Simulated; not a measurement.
# SiCoO3, HSE06: a self-consistent calculation at fixed positions

Program: an electronic-structure code (development build), plane waves with its own PAW datasets. The cell is a known structure type with other elements put in, at an estimated volume. It was generated, and needn't be a real material.

## Input

Lengths are in Å, energies in eV and positions fractional. Keys for the starting density, mixing and convergence are left out.

```yaml
crystal:
  lattice:
    - [3.42636811, 0.0, 0.0]
    - [0.0, 3.42636811, 0.0]
    - [0.0, 0.0, 3.45431644]
  atoms:
    - { symbol: Si, position: [0.0, 0.0, 0.0] }
    - { symbol: Co, position: [0.5, 0.5, 0.522], spin: 3.0 }
    - { symbol: O, position: [0.5, 0.5, 0.979] }
    - { symbol: O, position: [0.5, 0.0, 0.488] }
    - { symbol: O, position: [0.0, 0.5, 0.488] }
kpoints:
  mp_grid: { grid: [3, 3, 3], shift: [0, 0, 0] }
magnetization:
  spin_polarized: true
scf:
  occupations: { method: fermi_dirac }
hamiltonian:
  pseudopotentials: { kind: paw }
  xc: hse06
basis:
  ecutwfc: 420
```

## Result

The hybrid ran on the mesh above. Its free energy and density were then corrected to a 5×5×5 mesh, by adding the change that a PBE run showed between the two meshes.

- Free energy: -7454.8434 eV per cell, -1490.9687 eV per atom (its zero depends on the PAW datasets)
- Valence electrons: 39
- k-points at the start of the run: 6
- Spin: collinear, with every site's spin moment under 0.01 μB

Electrons near each atom are the smooth valence density's integral over a sphere (radii in Å: Si 1.40, Co 1.39, O 0.95). The spheres may overlap, only waves up to 11 Å⁻¹ are summed, and the values aren't ionic charges.

| Atom | Electrons |
|---|---|
| Si 1 | 2.70 |
| Co 2 | 20.88 |
| O 3 | 5.96 |
| O 4 | 5.91 |
| O 5 | 5.91 |

Long-wave Fourier components of the smooth valence density, as the integral over the cell of the density times exp(-iG·r), in electrons:

| h k l | d, Å | Re | Im |
|---|---|---|---|
| 0 0 1 | 3.454 | -16.7 | 1.73 |
| 0 1 0 | 3.426 | -16.8 | 0.00 |
| 1 0 0 | 3.426 | -16.8 | 0.00 |
| 0 1 1 | 2.433 | 7.47 | -2.04 |
| 0 1 -1 | 2.433 | 7.47 | 2.04 |
| 1 0 1 | 2.433 | 7.47 | -2.04 |
| 1 0 -1 | 2.433 | 7.47 | 2.04 |
| 1 1 0 | 2.423 | 7.53 | 0.00 |
| 1 -1 0 | 2.423 | 7.53 | 0.00 |
| 1 1 1 | 1.984 | -0.40 | 2.20 |
| 1 1 -1 | 1.984 | -0.40 | -2.20 |
| 1 -1 1 | 1.984 | -0.40 | 2.20 |
| 1 -1 -1 | 1.984 | -0.40 | -2.20 |
| 0 0 2 | 1.727 | 15.0 | -0.91 |

This state isn't known to be the ground state. A hybrid can settle in a wrong state on a partly filled d or f shell, so these values are doubtful.
